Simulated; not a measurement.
# Rh3AuB, ωPBEh: a self-consistent calculation at fixed positions

Program: an electronic-structure code (development build), plane waves with its own PAW datasets. The cell is a known structure type with other elements put in, at an estimated volume. It was generated, and needn't be a real material.

## Input

Lengths are in Å, energies in eV and positions fractional. Keys for the starting density, mixing and convergence are left out.

```yaml
crystal:
  lattice:
    - [3.909018, 0.0, 0.0]
    - [0.0, 3.909018, 0.0]
    - [0.0, 0.0, 3.909018]
  atoms:
    - { symbol: Rh, position: [0.0, 0.5, 0.5] }
    - { symbol: Rh, position: [0.5, 0.0, 0.5] }
    - { symbol: Rh, position: [0.5, 0.5, 0.0] }
    - { symbol: Au, position: [0.0, 0.0, 0.0] }
    - { symbol: B, position: [0.5, 0.5, 0.5] }
kpoints:
  mp_grid: { grid: [3, 3, 3], shift: [0, 0, 0] }
magnetization:
  spin_polarized: false
scf:
  occupations: { method: fermi_dirac, width: 0.0177 }
hamiltonian:
  pseudopotentials: { kind: paw }
  xc: wpbeh
basis:
  ecutwfc: 420
```

## Result

The hybrid ran on the mesh above. Its free energy and density were then corrected to a 5×5×5 mesh, by adding the change that a PBE run showed between the two meshes.

- Free energy: -32503.1120 eV per cell, -6500.6224 eV per atom (its zero depends on the PAW datasets)
- Valence electrons: 73
- k-points at the start of the run: 4
- Spin: not polarised

Electrons near each atom are the smooth valence density's integral over a sphere (radii in Å: Rh 1.40, Au 1.40, B 1.15). The spheres may overlap, only waves up to 11 Å⁻¹ are summed, and the values aren't ionic charges.

| Atom | Electrons |
|---|---|
| Rh 1 | 16.85 |
| Rh 2 | 16.85 |
| Rh 3 | 16.85 |
| Au 4 | 18.09 |
| B 5 | 4.29 |

Long-wave Fourier components of the smooth valence density, as its integral over the cell times exp(-iG·r), in electrons:

| h k l | d, Å | Re | Im |
|---|---|---|---|
| 0 0 1 | 3.909 | -0.54 | 0.00 |
| 0 1 0 | 3.909 | -0.54 | 0.00 |
| 1 0 0 | 3.909 | -0.54 | 0.00 |
| 0 1 1 | 2.764 | 2.10 | 0.00 |
| 0 1 -1 | 2.764 | 2.10 | 0.00 |
| 1 0 1 | 2.764 | 2.10 | 0.00 |
| 1 0 -1 | 2.764 | 2.10 | 0.00 |
| 1 1 0 | 2.764 | 2.10 | 0.00 |
| 1 -1 0 | 2.764 | 2.10 | 0.00 |
| 1 1 1 | 2.257 | 31.4 | 0.00 |
| 1 1 -1 | 2.257 | 31.4 | 0.00 |
| 1 -1 1 | 2.257 | 31.4 | 0.00 |
| 1 -1 -1 | 2.257 | 31.4 | 0.00 |
| 0 0 2 | 1.954 | 26.5 | 0.00 |

This state isn't known to be the ground state.
